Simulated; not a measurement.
# Ti2As2Te2, PBE with spin-orbit coupling: a self-consistent calculation at fixed positions

Program: an electronic-structure code (development build), plane waves with its own PAW datasets. The cell matches entry 4313611 of the Crystallography Open Database, at 0.997 times its volume per atom.

## Input

Lengths are in Å, energies in eV and positions fractional. Keys for the starting density, mixing and convergence are left out.

```yaml
crystal:
  lattice:
    - [0.0, 5.2446, 0.0]
    - [3.569937, 0.0, 0.0]
    - [1.784968, 2.6223, -6.391515]
  atoms:
    - { symbol: Ti, position: [0.11847, 0.61847, 0.76306] }
    - { symbol: Ti, position: [0.88153, 0.38153, 0.23694] }
    - { symbol: As, position: [0.25672, 0.0, 0.0] }
    - { symbol: As, position: [0.74328, 0.0, 0.0] }
    - { symbol: Te, position: [0.29073, 0.29073, 0.41854] }
    - { symbol: Te, position: [0.70927, 0.70927, 0.58146] }
kpoints:
  mp_grid: { grid: [4, 5, 3], shift: [0.0, 0.0, 0.5] }
magnetization:
  noncollinear: true
  spin_orbit: true
scf:
  occupations: { method: fermi_dirac }
hamiltonian:
  pseudopotentials: { kind: paw_fr }
  xc: pbe
basis:
  ecutwfc: 420
```

## Result

- Free energy: -28681.4389 eV per cell, -4780.2398 eV per atom (its zero depends on the PAW datasets)
- Energy extrapolated to zero smearing: -28681.4163 eV per cell
- Valence electrons: 86
- k-points at the start of the run: 31
- Spin: spinor wavefunctions, with every site's spin moment under 0.01 μB

Electrons near each atom are the smooth valence density's integral over a sphere (radii in Å: Ti 1.40, As 1.40, Te 1.40). The spheres may overlap, only waves up to 11 Å⁻¹ are summed, and the values aren't ionic charges.

| Atom | Electrons |
|---|---|
| Ti 1 | 10.94 |
| Ti 2 | 10.94 |
| As 3 | 14.18 |
| As 4 | 14.18 |
| Te 5 | 14.19 |
| Te 6 | 14.19 |

Long-wave Fourier components of the smooth valence density, as its integral over the cell times exp(-iG·r), in electrons:

| h k l | d, Å | Re | Im |
|---|---|---|---|
| 0 0 1 | 6.391 | 4.48 | 0.00 |
| 1 0 0 | 4.852 | 6.74 | 0.00 |
| 1 0 1 | 4.852 | 6.74 | 0.00 |
| 0 1 1 | 3.438 | 4.64 | 0.00 |
| 0 1 0 | 3.438 | 4.64 | 0.00 |
| 1 0 2 | 3.307 | 3.61 | 0.00 |
| 1 0 -1 | 3.307 | 3.61 | 0.00 |
| 0 0 2 | 3.196 | 16.1 | 0.00 |
| 1 1 1 | 2.951 | 3.32 | 0.00 |
| 1 -1 0 | 2.951 | 3.32 | 0.00 |
| 0 1 2 | 2.736 | 39.0 | 0.00 |
| 0 1 -1 | 2.736 | 39.0 | 0.00 |
| 1 1 0 | 2.679 | -16.6 | 0.00 |
| 1 1 2 | 2.679 | -16.6 | 0.00 |

This state isn't known to be the ground state.
